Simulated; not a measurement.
# TbSbSr2O6, r2SCAN: a self-consistent calculation at fixed positions

Program: an electronic-structure code (development build), plane waves with its own PAW datasets. The cell is a known structure type with other elements put in, at an estimated volume. It was generated, and needn't be a real material.

## Input

Lengths are in Å, energies in eV and positions fractional. Keys for the starting density, mixing and convergence are left out.

```yaml
crystal:
  lattice:
    - [0.0, 4.24488669, 4.24488669]
    - [4.24488669, 0.0, 4.24488669]
    - [4.24488669, 4.24488669, 0.0]
  atoms:
    - { symbol: Tb, position: [0.0, 0.0, 0.0], spin: 6.0 }
    - { symbol: Sb, position: [0.5, 0.5, 0.5] }
    - { symbol: Sr, position: [0.25, 0.25, 0.25] }
    - { symbol: Sr, position: [0.75, 0.75, 0.75] }
    - { symbol: O, position: [0.733221773, 0.266778227, 0.266778227] }
    - { symbol: O, position: [0.266778227, 0.733221773, 0.733221773] }
    - { symbol: O, position: [0.266778227, 0.733221773, 0.266778227] }
    - { symbol: O, position: [0.733221773, 0.266778227, 0.733221773] }
    - { symbol: O, position: [0.266778227, 0.266778227, 0.733221773] }
    - { symbol: O, position: [0.733221773, 0.733221773, 0.266778227] }
kpoints:
  mp_grid: { grid: [4, 4, 4], shift: [0.0, 0.0, 0.0] }
magnetization:
  spin_polarized: true
scf:
  occupations: { method: fermi_dirac, width: 0.056 }
hamiltonian:
  pseudopotentials: { kind: paw }
  xc: r2scan
basis:
  ecutwfc: 500
```

## Result

- Free energy: -26990.6774 eV per cell, -2699.0677 eV per atom (its zero depends on the PAW datasets)
- Energy extrapolated to zero smearing: -26990.6774 eV per cell
- Valence electrons: 90
- k-points at the start of the run: 8
- Spin: collinear
- Total spin moment of the cell: about 6.0 μB

Electrons near each atom are the smooth valence density's integral over a sphere (radii in Å: Tb 1.40, Sb 1.40, Sr 1.40, O 0.95). The spheres may overlap, only waves up to 11 Å⁻¹ are summed, and the values aren't ionic charges. The spin moments are the program's own, from other spheres that don't overlap.

| Atom | Electrons | Spin moment, μB |
|---|---|---|
| Tb 1 | 16.90 | 5.87 |
| Sb 2 | 13.99 | 0.00 |
| Sr 3 | 7.91 | 0.00 |
| Sr 4 | 7.91 | 0.00 |
| O 5 | 5.74 | 0.00 |
| O 6 | 5.74 | 0.00 |
| O 7 | 5.74 | 0.00 |
| O 8 | 5.74 | 0.00 |
| O 9 | 5.74 | 0.00 |
| O 10 | 5.74 | 0.00 |

Long-wave Fourier components of the smooth valence density, as the integral over the cell of the density times exp(-iG·r), in electrons:

| h k l | d, Å | Re | Im |
|---|---|---|---|
| 0 1 0 | 4.902 | 0.02 | 0.00 |
| 1 0 0 | 4.902 | 0.02 | 0.00 |
| 0 0 1 | 4.902 | 0.02 | 0.00 |
| 1 1 1 | 4.902 | 0.02 | 0.00 |
| 1 1 0 | 4.245 | 23.3 | 0.00 |
| 0 1 1 | 4.245 | 23.3 | 0.00 |
| 1 0 1 | 4.245 | 23.3 | 0.00 |
| 1 2 1 | 3.002 | 20.6 | 0.00 |
| 1 -1 0 | 3.002 | 20.6 | 0.00 |
| 2 1 1 | 3.002 | 20.6 | 0.00 |
| 0 1 -1 | 3.002 | 20.6 | 0.00 |
| 1 0 -1 | 3.002 | 20.6 | 0.00 |
| 1 1 2 | 3.002 | 20.6 | 0.00 |
| 1 2 0 | 2.560 | 3.28 | 0.00 |

This state isn't known to be the ground state. An open f shell has many self-consistent states, and a run often ends in a higher one.
